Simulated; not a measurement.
# Pd5Sr, PBE: a self-consistent calculation at fixed positions

Program: an electronic-structure code (development build), plane waves with its own PAW datasets. The cell is strained, with displaced atoms. It was generated, and needn't be a real material.

## Input

Lengths are in Å, energies in eV and positions fractional. Keys for the starting density, mixing and convergence are left out.

```yaml
crystal:
  lattice:
    - [2.691107, 4.642134, -0.005155]
    - [-2.63747, 4.611166, -0.007368]
    - [0.001807, -0.005901, 4.371438]
  atoms:
    - { symbol: Pd, position: [0.333752, 0.348807, 0.960677] }
    - { symbol: Pd, position: [0.707743, 0.611299, 0.957125] }
    - { symbol: Pd, position: [0.487373, 0.520938, 0.462793] }
    - { symbol: Pd, position: [0.526373, 0.977142, 0.544158] }
    - { symbol: Pd, position: [0.998728, 0.483196, 0.519371] }
    - { symbol: Sr, position: [0.989349, 0.014165, 0.964405] }
kpoints:
  mp_grid: { grid: [4, 4, 4], shift: [0.0, 0.0, 0.5] }
magnetization:
  spin_polarized: false
scf:
  occupations: { method: fermi_dirac }
  lower_state_search: "off"
hamiltonian:
  pseudopotentials: { kind: paw }
  xc: pbe
basis:
  ecutwfc: 420
```

## Result

- Free energy: -38409.2099 eV per cell, -6401.5350 eV per atom (its zero depends on the PAW datasets)
- Energy extrapolated to zero smearing: -38409.1113 eV per cell
- Valence electrons: 100
- k-points at the start of the run: 32
- Spin: not polarised

Electrons near each atom are the smooth valence density's integral over a sphere (radii in Å: Pd 1.40, Sr 1.40). The spheres may overlap, only waves up to 11 Å⁻¹ are summed, and the values aren't ionic charges.

| Atom | Electrons |
|---|---|
| Pd 1 | 17.45 |
| Pd 2 | 17.58 |
| Pd 3 | 17.44 |
| Pd 4 | 17.47 |
| Pd 5 | 17.57 |
| Sr 6 | 8.14 |

Long-wave Fourier components of the smooth valence density, as its integral over the cell times exp(-iG·r), in electrons:

| h k l | d, Å | Re | Im |
|---|---|---|---|
| 1 0 0 | 4.641 | -19.1 | 3.34 |
| 1 1 0 | 4.626 | -20.2 | -2.22 |
| 0 1 0 | 4.594 | -27.9 | -0.63 |
| 0 0 1 | 4.371 | -7.93 | 11.3 |
| 1 0 -1 | 3.183 | 8.49 | 0.59 |
| 1 1 -1 | 3.182 | 6.71 | 10.8 |
| 1 0 1 | 3.181 | 5.66 | 0.10 |
| 1 1 1 | 3.173 | 7.09 | -7.35 |
| 0 1 -1 | 3.170 | 0.60 | -5.93 |
| 0 1 1 | 3.164 | 1.57 | -2.94 |
| 2 1 0 | 2.683 | 14.2 | -6.20 |
| 1 -1 0 | 2.664 | 12.6 | 2.02 |
| 1 2 0 | 2.656 | 13.0 | 4.85 |
| 2 0 0 | 2.320 | 17.3 | 2.33 |

This state isn't known to be the ground state.
